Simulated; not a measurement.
# F6AgIn, PBE: a self-consistent calculation at fixed positions

Program: an electronic-structure code (development build), plane waves with its own PAW datasets. The cell is a known structure type with other elements put in, then strained and with its atoms displaced. It was generated, and needn't be a real material.

## Input

Lengths are in Å, energies in eV and positions fractional. Keys for the starting density, mixing and convergence are left out.

```yaml
crystal:
  lattice:
    - [5.329769, -0.002962, -0.001944]
    - [-2.592792, 4.717226, -0.001588]
    - [0.070199, -2.815089, 5.035389]
  atoms:
    - { symbol: F, position: [0.208169, 0.830547, 0.752065] }
    - { symbol: F, position: [0.707466, 0.115606, 0.21743] }
    - { symbol: F, position: [0.618661, 0.480734, 0.726675] }
    - { symbol: F, position: [0.354376, 0.526419, 0.289818] }
    - { symbol: F, position: [0.903127, 0.17946, 0.782317] }
    - { symbol: F, position: [0.101586, 0.82101, 0.261209] }
    - { symbol: Ag, position: [0.004923, 0.021644, 0.986659] }
    - { symbol: In, position: [0.53375, 0.035996, 0.498709] }
kpoints:
  mp_grid: { grid: [4, 5, 4], shift: [0.0, 0.5, 0.0] }
magnetization:
  spin_polarized: false
scf:
  occupations: { method: fermi_dirac, width: 0.0962 }
  lower_state_search: "off"
hamiltonian:
  pseudopotentials: { kind: paw }
  xc: pbe
basis:
  ecutwfc: 420
```

## Result

- Free energy: -18034.3432 eV per cell, -2254.2929 eV per atom (its zero depends on the PAW datasets)
- Energy extrapolated to zero smearing: -18034.2630 eV per cell
- Valence electrons: 74
- k-points at the start of the run: 42
- Spin: not polarised

Electrons near each atom are the smooth valence density's integral over a sphere (radii in Å: F 0.96, Ag 1.40, In 1.40). The spheres may overlap, only waves up to 11 Å⁻¹ are summed, and the values aren't ionic charges.

| Atom | Electrons |
|---|---|
| F 1 | 6.62 |
| F 2 | 6.69 |
| F 3 | 6.68 |
| F 4 | 6.64 |
| F 5 | 6.68 |
| F 6 | 6.59 |
| Ag 7 | 18.00 |
| In 8 | 11.60 |

Long-wave Fourier components of the smooth valence density, as its integral over the cell times exp(-iG·r), in electrons:

| h k l | d, Å | Re | Im |
|---|---|---|---|
| 0 0 1 | 5.034 | 5.44 | 1.32 |
| 1 0 0 | 4.522 | 7.58 | 0.64 |
| 1 -1 0 | 4.425 | 0.63 | 1.25 |
| 0 1 -1 | 4.412 | 5.94 | -1.75 |
| 0 1 0 | 4.115 | 24.0 | -2.44 |
| 1 -1 1 | 3.913 | 26.0 | 6.49 |
| 1 0 -1 | 3.879 | 29.0 | -3.23 |
| 1 0 1 | 3.011 | 17.7 | 3.62 |
| 1 -1 -1 | 2.939 | 12.5 | -0.02 |
| 0 1 -2 | 2.856 | 18.4 | -5.91 |
| 1 1 -1 | 2.719 | -0.05 | -9.09 |
| 1 -2 1 | 2.688 | 2.77 | 5.14 |
| 2 -1 0 | 2.664 | 7.15 | -2.09 |
| 0 1 1 | 2.620 | 10.5 | -2.52 |

This state isn't known to be the ground state.
